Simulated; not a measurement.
# BeAg4As2, a composed functional: a self-consistent calculation at fixed positions

Program: an electronic-structure code (development build), plane waves with its own PAW datasets. The cell is a known structure type with other elements put in, at an estimated volume. It was generated, and needn't be a real material.

## Input

Lengths are in Å, energies in eV and positions fractional. Keys for the starting density, mixing and convergence are left out.

```yaml
crystal:
  lattice:
    - [2.486899, 4.307434, 0.0]
    - [-2.486899, 4.307434, 0.0]
    - [0.0, -2.87162, 7.529822]
  atoms:
    - { symbol: Be, position: [0.0, 0.0, 0.0] }
    - { symbol: Ag, position: [0.37615, 0.37615, 0.12845] }
    - { symbol: Ag, position: [0.62385, 0.62385, 0.87155] }
    - { symbol: As, position: [0.07985, 0.07985, 0.23955] }
    - { symbol: As, position: [0.92015, 0.92015, 0.76045] }
    - { symbol: Ag, position: [0.20833, 0.20833, 0.62499] }
    - { symbol: Ag, position: [0.79167, 0.79167, 0.37501] }
kpoints:
  mp_grid: { grid: [4, 4, 3], shift: [0.0, 0.0, 0.0] }
magnetization:
  spin_polarized: false
scf:
  occupations: { method: fermi_dirac }
  lower_state_search: "off"
hamiltonian:
  pseudopotentials: { kind: paw }
  xc: { exchange: { rpbe: 0.56, b88: 0.44 }, correlation: pbe }
basis:
  ecutwfc: 420
```

## Result

- Free energy: -40230.3184 eV per cell, -5747.1883 eV per atom (its zero depends on the PAW datasets)
- Energy extrapolated to zero smearing: -40230.2771 eV per cell
- Valence electrons: 108
- k-points at the start of the run: 17
- Spin: not polarised

Electrons near each atom are the smooth valence density's integral over a sphere (radii in Å: Be 1.31, Ag 1.40, As 1.40). The spheres may overlap, only waves up to 11 Å⁻¹ are summed, and the values aren't ionic charges.

| Atom | Electrons |
|---|---|
| Be 1 | 3.19 |
| Ag 2 | 17.82 |
| Ag 3 | 17.82 |
| As 4 | 14.16 |
| As 5 | 14.16 |
| Ag 6 | 17.80 |
| Ag 7 | 17.80 |

Long-wave Fourier components of the smooth valence density, as its integral over the cell times exp(-iG·r), in electrons:

| h k l | d, Å | Re | Im |
|---|---|---|---|
| 0 0 1 | 7.530 | 2.92 | 0.00 |
| 1 0 0 | 4.231 | 8.42 | 0.00 |
| 1 1 -1 | 4.231 | 8.42 | 0.00 |
| 0 1 0 | 4.231 | 8.42 | 0.00 |
| 1 0 -1 | 4.025 | -11.7 | 0.00 |
| 1 1 0 | 4.025 | -11.7 | 0.00 |
| 0 1 -1 | 4.025 | -11.7 | 0.00 |
| 0 0 2 | 3.765 | -23.1 | 0.00 |
| 1 0 1 | 3.425 | -22.1 | 0.00 |
| 0 1 1 | 3.425 | -22.1 | 0.00 |
| 1 1 -2 | 3.425 | -22.1 | 0.00 |
| 1 0 -2 | 3.118 | 28.1 | 0.00 |
| 0 1 -2 | 3.118 | 28.1 | 0.00 |
| 1 1 1 | 3.118 | 28.1 | 0.00 |

This state isn't known to be the ground state.
